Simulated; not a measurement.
# Cu3SbSe4, PBEsol with spin-orbit coupling: a self-consistent calculation at fixed positions

Program: an electronic-structure code (development build), plane waves with its own PAW datasets. The cell matches entry 8104120 of the Crystallography Open Database, at 1.038 times its volume per atom.

## Input

Lengths are in Å, energies in eV and positions fractional. Keys for the starting density, mixing and convergence are left out.

```yaml
crystal:
  lattice:
    - [0.0, 5.731463, 0.0]
    - [5.731463, 0.0, 0.0]
    - [2.865731, 2.865731, -5.710302]
  atoms:
    - { symbol: Cu, position: [0.5, 0.5, 0.0] }
    - { symbol: Sb, position: [0.0, 0.0, 0.0] }
    - { symbol: Se, position: [0.61081, 0.61081, 0.26258] }
    - { symbol: Se, position: [0.38919, 0.87339, 0.73742] }
    - { symbol: Se, position: [0.12661, 0.12661, 0.26258] }
    - { symbol: Se, position: [0.87339, 0.38919, 0.73742] }
    - { symbol: Cu, position: [0.75, 0.25, 0.5] }
    - { symbol: Cu, position: [0.25, 0.75, 0.5] }
kpoints:
  mp_grid: { grid: [4, 4, 3], shift: [0.0, 0.0, 0.5] }
magnetization:
  noncollinear: true
  spin_orbit: true
scf:
  occupations: { method: cold, width: 0.0941 }
hamiltonian:
  pseudopotentials: { kind: paw_fr }
  xc: pbesol
basis:
  ecutwfc: 420
```

## Result

- Free energy: -47876.2808 eV per cell, -5984.5351 eV per atom (its zero depends on the PAW datasets)
- Energy extrapolated to zero smearing: -47876.2814 eV per cell
- Valence electrons: 136
- k-points at the start of the run: 17
- Spin: spinor wavefunctions, with every site's spin moment under 0.01 μB

Electrons near each atom are the smooth valence density's integral over a sphere (radii in Å: Cu 1.40, Sb 1.40, Se 1.40). The spheres may overlap, only waves up to 11 Å⁻¹ are summed, and the values aren't ionic charges.

| Atom | Electrons |
|---|---|
| Cu 1 | 18.49 |
| Sb 2 | 13.12 |
| Se 3 | 15.05 |
| Se 4 | 15.06 |
| Se 5 | 15.05 |
| Se 6 | 15.06 |
| Cu 7 | 18.55 |
| Cu 8 | 18.55 |

Long-wave Fourier components of the smooth valence density, as its integral over the cell times exp(-iG·r), in electrons:

| h k l | d, Å | Re | Im |
|---|---|---|---|
| 0 0 1 | 5.710 | -9.45 | 0.00 |
| 1 0 0 | 5.123 | -7.02 | 0.00 |
| 0 1 0 | 5.123 | -7.02 | 0.00 |
| 0 1 1 | 5.123 | -7.02 | 0.00 |
| 1 0 1 | 5.123 | -7.02 | 0.00 |
| 1 1 1 | 4.053 | -5.46 | 0.00 |
| 1 -1 0 | 4.053 | -5.47 | 0.00 |
| 1 1 0 | 3.305 | 54.9 | -45.8 |
| 1 1 2 | 3.305 | 54.9 | 45.8 |
| 1 -1 -1 | 3.305 | 54.9 | 45.8 |
| 1 -1 1 | 3.305 | 54.9 | -45.8 |
| 0 1 2 | 3.171 | -4.08 | 0.00 |
| 0 1 -1 | 3.171 | -4.08 | 0.00 |
| 1 0 -1 | 3.171 | -4.08 | 0.00 |

This state isn't known to be the ground state.
